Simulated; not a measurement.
# GeS4Li2, PBE: a self-consistent calculation at fixed positions

Program: an electronic-structure code (development build), plane waves with its own PAW datasets. The cell is a crystal's, with a point defect. It was generated, and needn't be a real material.

## Input

Lengths are in Å, energies in eV and positions fractional. Keys for the starting density, mixing and convergence are left out.

```yaml
crystal:
  lattice:
    - [-3.333786, 3.121288, 3.719932]
    - [3.16993, -3.423343, 3.836575]
    - [3.29918, 3.388738, -3.974872]
  atoms:
    - { symbol: Ge, position: [0.518281, 0.514798, 0.029267] }
    - { symbol: S, position: [0.135242, 0.515518, 0.990555] }
    - { symbol: S, position: [0.463705, 0.459931, 0.610932] }
    - { symbol: S, position: [0.517072, 0.140767, 0.984627] }
    - { symbol: S, position: [0.878918, 0.870525, 0.406183] }
    - { symbol: Li, position: [0.730695, 0.23956, 0.489946] }
    - { symbol: Li, position: [0.252425, 0.74757, 0.501399] }
kpoints:
  mp_grid: { grid: [4, 4, 4], shift: [0.0, 0.5, 0.5] }
magnetization:
  spin_polarized: true
scf:
  occupations: { method: cold, width: 0.019 }
hamiltonian:
  pseudopotentials: { kind: paw }
  xc: pbe
total_charge: -1
basis:
  ecutwfc: 420
```

## Result

- Free energy: -8312.6885 eV per cell, -1187.5269 eV per atom (its zero depends on the PAW datasets)
- Energy extrapolated to zero smearing: -8312.6883 eV per cell
- Valence electrons: 45
- k-points at the start of the run: 32
- Spin: collinear
- Total spin moment of the cell: about -0.9 μB

Electrons near each atom are the smooth valence density's integral over a sphere (radii in Å: Ge 1.40, S 1.32, Li 1.40). The spheres may overlap, only waves up to 11 Å⁻¹ are summed, and the values aren't ionic charges. The spin moments are the program's own, from other spheres that don't overlap.

| Atom | Electrons | Spin moment, μB |
|---|---|---|
| Ge 1 | 13.71 | 0.00 |
| S 2 | 5.41 | -0.13 |
| S 3 | 5.29 | -0.21 |
| S 4 | 5.43 | -0.12 |
| S 5 | 5.52 | -0.08 |
| Li 6 | 2.86 | 0.00 |
| Li 7 | 2.93 | 0.00 |

Long-wave Fourier components of the smooth valence density, as its integral over the cell times exp(-iG·r), in electrons:

| h k l | d, Å | Re | Im |
|---|---|---|---|
| 0 1 -1 | 5.124 | -15.6 | -1.47 |
| 1 0 -1 | 5.015 | -15.0 | -0.61 |
| 0 1 0 | 4.803 | -14.3 | 0.22 |
| 1 0 0 | 4.737 | -14.4 | 0.52 |
| 1 -1 0 | 4.612 | 9.45 | -0.72 |
| 0 0 1 | 4.551 | 8.54 | -1.19 |
| 1 1 -1 | 3.767 | -0.42 | -0.61 |
| 1 -1 1 | 3.247 | 4.49 | -1.86 |
| 1 -1 -1 | 3.232 | 4.55 | 1.82 |
| 1 1 -2 | 3.034 | 12.7 | 10.2 |
| 0 2 -1 | 2.954 | 12.7 | -7.66 |
| 2 0 -1 | 2.882 | 12.4 | -7.64 |
| 1 1 0 | 2.786 | 12.0 | 5.72 |
| 0 1 -2 | 2.780 | -7.81 | -7.25 |

This state isn't known to be the ground state.
